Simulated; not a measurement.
# Au2K2Sb2, PBE: a self-consistent calculation at fixed positions

Program: an electronic-structure code (development build), plane waves with its own PAW datasets. The cell is a known structure type with other elements put in, at an estimated volume. It was generated, and needn't be a real material.

## Input

Lengths are in Å, energies in eV and positions fractional. Keys for the starting density, mixing and convergence are left out.

```yaml
crystal:
  lattice:
    - [4.765118, 0.0, 0.0]
    - [-2.382559, 4.126717, 0.0]
    - [0.0, 0.0, 9.335454]
  atoms:
    - { symbol: Au, position: [0.0, 0.0, 0.0] }
    - { symbol: Au, position: [0.0, 0.0, 0.5] }
    - { symbol: K, position: [0.3333, 0.6667, 0.25] }
    - { symbol: K, position: [0.6666, 0.3333, 0.75] }
    - { symbol: Sb, position: [0.3333, 0.6667, 0.75] }
    - { symbol: Sb, position: [0.6666, 0.3333, 0.25] }
kpoints:
  mp_grid: { grid: [4, 4, 2], shift: [0.0, 0.0, 0.5] }
magnetization:
  spin_polarized: false
scf:
  occupations: { method: fermi_dirac }
  lower_state_search: "off"
hamiltonian:
  pseudopotentials: { kind: paw }
  xc: pbe
basis:
  ecutwfc: 420
```

## Result

- Free energy: -42337.9895 eV per cell, -7056.3316 eV per atom (its zero depends on the PAW datasets)
- Energy extrapolated to zero smearing: -42337.9140 eV per cell
- Valence electrons: 86
- k-points at the start of the run: 7
- Spin: not polarised

Electrons near each atom are the smooth valence density's integral over a sphere (radii in Å: Au 1.40, K 1.40, Sb 1.40). The spheres may overlap, only waves up to 11 Å⁻¹ are summed, and the values aren't ionic charges.

| Atom | Electrons |
|---|---|
| Au 1 | 17.59 |
| Au 2 | 17.59 |
| K 3 | 8.08 |
| K 4 | 8.08 |
| Sb 5 | 13.01 |
| Sb 6 | 13.01 |

Long-wave Fourier components of the smooth valence density, as its integral over the cell times exp(-iG·r), in electrons:

| h k l | d, Å | Re | Im |
|---|---|---|---|
| 0 0 2 | 4.668 | -6.07 | 0.00 |
| 0 1 0 | 4.127 | 11.9 | 0.00 |
| 1 0 0 | 4.127 | 11.9 | -0.01 |
| 1 -1 0 | 4.127 | 11.9 | -0.01 |
| 0 1 1 | 3.774 | -7.72 | 0.00 |
| 0 1 -1 | 3.774 | 7.72 | 0.00 |
| 1 0 1 | 3.774 | 7.72 | 0.00 |
| 1 0 -1 | 3.774 | -7.72 | 0.00 |
| 1 -1 1 | 3.774 | -7.72 | 0.00 |
| 1 -1 -1 | 3.774 | 7.72 | 0.00 |
| 0 1 2 | 3.092 | 38.2 | 0.00 |
| 0 1 -2 | 3.092 | 38.2 | 0.00 |
| 1 0 2 | 3.092 | 38.2 | 0.00 |
| 1 0 -2 | 3.092 | 38.2 | 0.00 |

This state isn't known to be the ground state.
